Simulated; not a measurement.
# Rh2Co2Tl4, a composed functional: a self-consistent calculation at fixed positions

Program: an electronic-structure code (development build), plane waves with its own PAW datasets. The cell is a known structure type with other elements put in, at an estimated volume. It was generated, and needn't be a real material.

## Input

Lengths are in Å, energies in eV and positions fractional. Keys for the starting density, mixing and convergence are left out.

```yaml
crystal:
  lattice:
    - [3.112429, 3.137218, 0.0]
    - [3.112429, -3.137218, 0.0]
    - [0.0, 0.0, -8.640177]
  atoms:
    - { symbol: Rh, position: [0.25, 0.75, 0.8019] }
    - { symbol: Rh, position: [0.75, 0.25, 0.1981] }
    - { symbol: Co, position: [0.25, 0.75, 0.4068] }
    - { symbol: Co, position: [0.75, 0.25, 0.5932] }
    - { symbol: Tl, position: [0.25, 0.75, 0.1504] }
    - { symbol: Tl, position: [0.75, 0.25, 0.8496] }
    - { symbol: Tl, position: [0.75, 0.75, 0.5] }
    - { symbol: Tl, position: [0.25, 0.25, 0.5] }
kpoints:
  mp_grid: { grid: [3, 3, 1], shift: [0, 0, 0] }
magnetization:
  spin_polarized: false
scf:
  occupations: { method: fermi_dirac }
hamiltonian:
  pseudopotentials: { kind: paw }
  xc: { exchange: pbe, correlation: pbe, exx: { coeff: 0.203 } }
basis:
  ecutwfc: 420
```

## Result

The hybrid ran on the mesh above. Its free energy and density were then corrected to a 4×4×2 mesh, by adding the change that a PBE run showed between the two meshes.

- Free energy: -68824.9537 eV per cell, -8603.1192 eV per atom (its zero depends on the PAW datasets)
- Valence electrons: 120
- k-points at the start of the run: 4
- Spin: not polarised

Electrons near each atom are the smooth valence density's integral over a sphere (radii in Å: Rh 1.40, Co 1.39, Tl 1.40). The spheres may overlap, only waves up to 11 Å⁻¹ are summed, and the values aren't ionic charges.

| Atom | Electrons |
|---|---|
| Rh 1 | 15.86 |
| Rh 2 | 15.86 |
| Co 3 | 17.52 |
| Co 4 | 17.52 |
| Tl 5 | 11.37 |
| Tl 6 | 11.37 |
| Tl 7 | 11.72 |
| Tl 8 | 11.72 |

Long-wave Fourier components of the smooth valence density, as its integral over the cell times exp(-iG·r), in electrons:

| h k l | d, Å | Re | Im |
|---|---|---|---|
| 0 0 1 | 8.640 | -26.8 | 0.00 |
| 0 0 2 | 4.320 | 2.78 | 0.00 |
| 0 1 1 | 3.934 | 5.45 | 0.00 |
| 0 1 -1 | 3.934 | -5.45 | 0.00 |
| 1 0 1 | 3.934 | -5.45 | 0.00 |
| 1 0 -1 | 3.934 | 5.45 | 0.00 |
| 1 -1 0 | 3.137 | -48.4 | 0.00 |
| 1 1 0 | 3.112 | 48.0 | 0.00 |
| 0 1 2 | 3.089 | -23.7 | 0.00 |
| 0 1 -2 | 3.089 | 23.7 | 0.00 |
| 1 0 2 | 3.089 | 23.7 | 0.00 |
| 1 0 -2 | 3.089 | -23.7 | 0.00 |
| 1 -1 1 | 2.949 | -7.16 | 0.00 |
| 1 -1 -1 | 2.949 | -7.16 | 0.00 |

This state isn't known to be the ground state.
